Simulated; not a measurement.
# K4Te2Br12, a composed functional: a self-consistent calculation at fixed positions

Program: an electronic-structure code (development build), plane waves with its own PAW datasets. The cell is disordered. It was generated, and needn't be a real material.

## Input

Lengths are in Å, energies in eV and positions fractional. Keys for the starting density, mixing and convergence are left out.

```yaml
crystal:
  lattice:
    - [7.627595, -1.286414, 0.338768]
    - [0.949033, 9.742293, -1.441972]
    - [-2.38194, -0.498474, 9.112545]
  atoms:
    - { symbol: K, position: [0.578685, 0.026367, 0.62351] }
    - { symbol: K, position: [0.250161, 0.813076, 0.211599] }
    - { symbol: K, position: [0.060826, 0.104745, 0.505504] }
    - { symbol: K, position: [0.884905, 0.061499, 0.047404] }
    - { symbol: Te, position: [0.910128, 0.770228, 0.626086] }
    - { symbol: Te, position: [0.530893, 0.416342, 0.251472] }
    - { symbol: Br, position: [0.902299, 0.338129, 0.767427] }
    - { symbol: Br, position: [0.620872, 0.324668, 0.939003] }
    - { symbol: Br, position: [0.257187, 0.167576, 0.899428] }
    - { symbol: Br, position: [0.16837, 0.448116, 0.0519] }
    - { symbol: Br, position: [0.136396, 0.392897, 0.345078] }
    - { symbol: Br, position: [0.877535, 0.562403, 0.19702] }
    - { symbol: Br, position: [0.479557, 0.357271, 0.549572] }
    - { symbol: Br, position: [0.767694, 0.607417, 0.883497] }
    - { symbol: Br, position: [0.355558, 0.675815, 0.557745] }
    - { symbol: Br, position: [0.492465, 0.806186, 0.921633] }
    - { symbol: Br, position: [0.721875, 0.826221, 0.30126] }
    - { symbol: Br, position: [0.348255, 0.4994, 0.812597] }
kpoints:
  mp_grid: { grid: [3, 2, 2], shift: [0.5, 0.0, 0.5] }
magnetization:
  spin_polarized: false
scf:
  occupations: { method: fermi_dirac, width: 0.0106 }
  lower_state_search: "off"
hamiltonian:
  pseudopotentials: { kind: paw }
  xc:
    exchange: { pbe: { weight: 1.0, kappa: 0.964, mu: 0.2048 } }
    correlation: pbesol
basis:
  ecutwfc: 420
```

## Result

- Free energy: -53521.5058 eV per cell, -2973.4170 eV per atom (its zero depends on the PAW datasets)
- Energy extrapolated to zero smearing: -53521.5013 eV per cell
- Valence electrons: 152
- k-points at the start of the run: 6
- Spin: not polarised

Electrons near each atom are the smooth valence density's integral over a sphere (radii in Å: K 1.40, Te 1.40, Br 1.40). The spheres may overlap, only waves up to 11 Å⁻¹ are summed, and the values aren't ionic charges.

| Atom | Electrons |
|---|---|
| K 1 | 7.79 |
| K 2 | 7.77 |
| K 3 | 7.79 |
| K 4 | 7.77 |
| Te 5 | 13.80 |
| Te 6 | 13.73 |
| Br 7 | 5.93 |
| Br 8 | 5.92 |
| Br 9 | 5.97 |
| Br 10 | 5.86 |
| Br 11 | 5.93 |
| Br 12 | 5.91 |
| Br 13 | 5.92 |
| Br 14 | 5.84 |
| Br 15 | 5.92 |
| Br 16 | 5.92 |
| Br 17 | 5.96 |
| Br 18 | 5.86 |

Long-wave Fourier components of the smooth valence density, as its integral over the cell times exp(-iG·r), in electrons:

| h k l | d, Å | Re | Im |
|---|---|---|---|
| 0 1 0 | 9.584 | -19.2 | 1.62 |
| 0 0 1 | 8.982 | 0.17 | 2.25 |
| 1 0 0 | 7.532 | -4.03 | 5.83 |
| 0 1 -1 | 7.502 | -6.79 | -19.3 |
| 1 0 -1 | 6.520 | 2.00 | -1.93 |
| 1 -1 0 | 6.314 | 20.4 | -1.59 |
| 0 1 1 | 5.893 | -10.1 | 1.85 |
| 1 1 0 | 5.595 | 4.71 | 11.3 |
| 1 1 -1 | 5.562 | 2.74 | -0.79 |
| 1 -1 -1 | 5.235 | -6.16 | 6.13 |
| 1 0 1 | 5.232 | -8.76 | 5.22 |
| 1 -1 1 | 5.098 | -9.11 | 0.10 |
| 0 2 0 | 4.792 | -2.17 | 17.1 |
| 0 2 -1 | 4.718 | -8.19 | 11.5 |

This state isn't known to be the ground state.
